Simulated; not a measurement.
# CNSiH5, PBE: a self-consistent calculation at fixed positions

Program: an electronic-structure code (development build), plane waves with its own PAW datasets. The system is an isolated atom, molecule or cluster in a periodic box.

## Input

Lengths are in Å, energies in eV and positions fractional. Keys for the starting density, mixing and convergence are left out.

```yaml
crystal:
  lattice:
    - [14.005429, 0.0, 0.0]
    - [0.0, 11.840338, 0.0]
    - [0.0, 0.0, 11.878615]
  atoms:
    - { symbol: C, position: [0.417239171, 0.49320347, 0.470275614] }
    - { symbol: "N", position: [0.474909158, 0.529980611, 0.553597957] }
    - { symbol: Si, position: [0.600417513, 0.503981951, 0.537028232] }
    - { symbol: H, position: [0.343448765, 0.523790543, 0.486398623] }
    - { symbol: H, position: [0.442176775, 0.456160839, 0.40494177] }
    - { symbol: H, position: [0.656551235, 0.593749157, 0.565328228] }
    - { symbol: H, position: [0.623330628, 0.406250843, 0.59505823] }
    - { symbol: H, position: [0.630650601, 0.47863177, 0.42563694] }
kpoints:
  mp_grid: { grid: [1, 1, 1], shift: [0.0, 0.0, 0.0] }
magnetization:
  spin_polarized: false
scf:
  occupations: { method: gaussian, width: 0.0136 }
  lower_state_search: "off"
hamiltonian:
  pseudopotentials: { kind: paw }
  xc: pbe
basis:
  ecutwfc: 420
```

## Result

- Free energy: -1348.6300 eV per cell, -168.5788 eV per atom (its zero depends on the PAW datasets)
- Energy extrapolated to zero smearing: -1348.6300 eV per cell
- Valence electrons: 18
- k-points at the start of the run: 1
- Spin: not polarised

Electrons near each atom are the smooth valence density's integral over a sphere (radii in Å: C 1.06, N 1.02, Si 1.40, H 0.66). The spheres may overlap, only waves up to 11 Å⁻¹ are summed, and the values aren't ionic charges.

| Atom | Electrons |
|---|---|
| C 1 | 4.66 |
| N 2 | 5.13 |
| Si 3 | 4.58 |
| H 4 | 0.85 |
| H 5 | 1.06 |
| H 6 | 0.80 |
| H 7 | 0.79 |
| H 8 | 0.77 |

Long-wave Fourier components of the smooth valence density, as its integral over the cell times exp(-iG·r), in electrons:

| h k l | d, Å | Re | Im |
|---|---|---|---|
| 1 0 0 | 14.005 | -14.7 | 0.61 |
| 0 0 1 | 11.879 | -16.3 | 1.74 |
| 0 1 0 | 11.840 | -16.8 | 0.64 |
| 1 0 1 | 9.059 | 12.1 | -1.81 |
| 1 0 -1 | 9.059 | 14.4 | 1.15 |
| 1 1 0 | 9.042 | 13.8 | -0.81 |
| 1 -1 0 | 9.042 | 13.6 | 0.26 |
| 0 1 1 | 8.386 | 14.7 | -2.13 |
| 0 1 -1 | 8.386 | 15.7 | 0.81 |
| 1 1 1 | 7.195 | -11.1 | 1.97 |
| 1 1 -1 | 7.195 | -13.9 | -0.78 |
| 1 -1 1 | 7.195 | -11.8 | 0.71 |
| 1 -1 -1 | 7.195 | -12.9 | -1.70 |
| 2 0 0 | 7.003 | 7.16 | 0.28 |

This state isn't known to be the ground state.
